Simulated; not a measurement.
# Ce4N2Cl6, a composed functional: a self-consistent calculation at fixed positions

Program: an electronic-structure code (development build), plane waves with its own PAW datasets. The cell is strained, with displaced atoms. It was generated, and needn't be a real material.

## Input

Lengths are in Å, energies in eV and positions fractional. Keys for the starting density, mixing and convergence are left out.

```yaml
crystal:
  lattice:
    - [-0.012276, 0.028362, 5.879721]
    - [6.548963, -3.329867, 2.910347]
    - [6.566747, 3.340739, -2.937544]
  atoms:
    - { symbol: Ce, position: [0.226961, 0.887892, 0.259064] }
    - { symbol: Ce, position: [0.849624, 0.087389, 0.721751] }
    - { symbol: Ce, position: [0.27166, 0.306432, 0.855382] }
    - { symbol: Ce, position: [0.676631, 0.711022, 0.070722] }
    - { symbol: "N", position: [0.235082, 0.033989, 0.955401] }
    - { symbol: "N", position: [0.685588, 0.028127, 0.966315] }
    - { symbol: Cl, position: [0.732653, 0.515525, 0.495264] }
    - { symbol: Cl, position: [0.276806, 0.474029, 0.498934] }
    - { symbol: Cl, position: [0.357992, 0.979446, 0.645888] }
    - { symbol: Cl, position: [0.683933, 0.005641, 0.36344] }
    - { symbol: Cl, position: [0.135982, 0.653374, 0.959563] }
    - { symbol: Cl, position: [0.793362, 0.384232, 0.017565] }
kpoints:
  mp_grid: { grid: [4, 3, 3], shift: [0.0, 0.5, 0.0] }
magnetization:
  spin_polarized: false
scf:
  occupations: { method: fermi_dirac, width: 0.1351 }
  lower_state_search: "off"
hamiltonian:
  pseudopotentials: { kind: paw }
  xc:
    exchange: { pbe: { weight: 1.0, kappa: 0.865, mu: 0.1869 } }
    correlation: pbe
basis:
  ecutwfc: 420
```

## Result

- Free energy: -33393.7402 eV per cell, -2782.8117 eV per atom (its zero depends on the PAW datasets)
- Energy extrapolated to zero smearing: -33392.9569 eV per cell
- Valence electrons: 100
- k-points at the start of the run: 19
- Spin: not polarised

Electrons near each atom are the smooth valence density's integral over a sphere (radii in Å: Ce 1.40, N 1.02, Cl 1.28). The spheres may overlap, only waves up to 11 Å⁻¹ are summed, and the values aren't ionic charges.

| Atom | Electrons |
|---|---|
| Ce 1 | 9.46 |
| Ce 2 | 9.62 |
| Ce 3 | 9.69 |
| Ce 4 | 9.49 |
| N 5 | 5.09 |
| N 6 | 4.86 |
| Cl 7 | 6.44 |
| Cl 8 | 6.36 |
| Cl 9 | 6.30 |
| Cl 10 | 6.22 |
| Cl 11 | 6.30 |
| Cl 12 | 6.28 |

Long-wave Fourier components of the smooth valence density, as its integral over the cell times exp(-iG·r), in electrons:

| h k l | d, Å | Re | Im |
|---|---|---|---|
| 0 1 1 | 6.558 | 19.6 | 3.89 |
| 0 0 1 | 5.970 | 13.2 | 6.31 |
| 0 1 0 | 5.962 | 11.0 | 0.66 |
| 1 0 -1 | 5.373 | -0.47 | -2.61 |
| 1 1 0 | 5.357 | -2.47 | -3.06 |
| 1 0 0 | 4.440 | -2.23 | -0.46 |
| 1 1 -1 | 4.398 | 1.17 | -0.20 |
| 1 -1 -1 | 3.680 | 7.17 | -6.68 |
| 1 1 1 | 3.673 | -10.2 | -4.43 |
| 0 1 2 | 3.664 | -11.3 | 3.67 |
| 1 0 -2 | 3.660 | -11.5 | 6.13 |
| 0 2 1 | 3.658 | -7.86 | -1.46 |
| 1 2 0 | 3.646 | 9.70 | 0.01 |
| 1 -1 -2 | 3.515 | 3.86 | -3.20 |

This state isn't known to be the ground state.
